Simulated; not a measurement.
# Mn4Si4, a composed functional: a self-consistent calculation at fixed positions

Program: an electronic-structure code (development build), plane waves with its own PAW datasets. The cell is a known structure type with other elements put in, at an estimated volume. It was generated, and needn't be a real material.

## Input

Lengths are in Å, energies in eV and positions fractional. Keys for the starting density, mixing and convergence are left out.

```yaml
crystal:
  lattice:
    - [6.40721757, 0.0, 0.0]
    - [0.0, 3.42849325, 0.0]
    - [0.0, 0.0, 4.77645278]
  atoms:
    - { symbol: Mn, position: [0.17588, 0.25, 0.12083] }
    - { symbol: Mn, position: [0.32412, 0.75, 0.62083] }
    - { symbol: Mn, position: [0.67588, 0.25, 0.37917] }
    - { symbol: Mn, position: [0.82412, 0.75, 0.87917] }
    - { symbol: Si, position: [0.0341, 0.25, 0.6128] }
    - { symbol: Si, position: [0.4659, 0.75, 0.1128] }
    - { symbol: Si, position: [0.5341, 0.25, 0.8872] }
    - { symbol: Si, position: [0.9659, 0.75, 0.3872] }
kpoints:
  mp_grid: { grid: [3, 5, 4], shift: [0.5, 0.0, 0.5] }
magnetization:
  spin_polarized: false
scf:
  occupations: { method: fermi_dirac }
  lower_state_search: "off"
hamiltonian:
  pseudopotentials: { kind: paw }
  xc: { exchange: r2scan, correlation: pbe }
basis:
  ecutwfc: 500
```

## Result

- Free energy: -18164.7542 eV per cell, -2270.5943 eV per atom (its zero depends on the PAW datasets)
- Energy extrapolated to zero smearing: -18164.5140 eV per cell
- Valence electrons: 76
- k-points at the start of the run: 12
- Spin: not polarised

Electrons near each atom are the smooth valence density's integral over a sphere (radii in Å: Mn 1.40, Si 1.40). The spheres may overlap, only waves up to 11 Å⁻¹ are summed, and the values aren't ionic charges.

| Atom | Electrons |
|---|---|
| Mn 1 | 14.61 |
| Mn 2 | 14.61 |
| Mn 3 | 14.61 |
| Mn 4 | 14.61 |
| Si 5 | 4.28 |
| Si 6 | 4.28 |
| Si 7 | 4.28 |
| Si 8 | 4.28 |

Long-wave Fourier components of the smooth valence density, as its integral over the cell times exp(-iG·r), in electrons:

| h k l | d, Å | Re | Im |
|---|---|---|---|
| 1 0 1 | 3.829 | 9.91 | 0.00 |
| 1 0 -1 | 3.829 | 9.91 | 0.00 |
| 2 0 0 | 3.204 | -21.1 | 0.00 |
| 0 1 1 | 2.785 | -25.2 | 0.00 |
| 0 1 -1 | 2.785 | 25.2 | 0.00 |
| 2 0 1 | 2.661 | -20.5 | 0.00 |
| 2 0 -1 | 2.661 | 20.5 | 0.00 |
| 1 1 1 | 2.554 | -23.8 | 0.00 |
| 1 1 -1 | 2.554 | -23.8 | 0.00 |
| 1 -1 1 | 2.554 | 23.8 | 0.00 |
| 1 -1 -1 | 2.554 | 23.8 | 0.00 |
| 0 0 2 | 2.388 | 2.29 | 0.00 |
| 2 1 0 | 2.341 | -28.4 | 0.00 |
| 2 -1 0 | 2.341 | 28.4 | 0.00 |

This state isn't known to be the ground state.
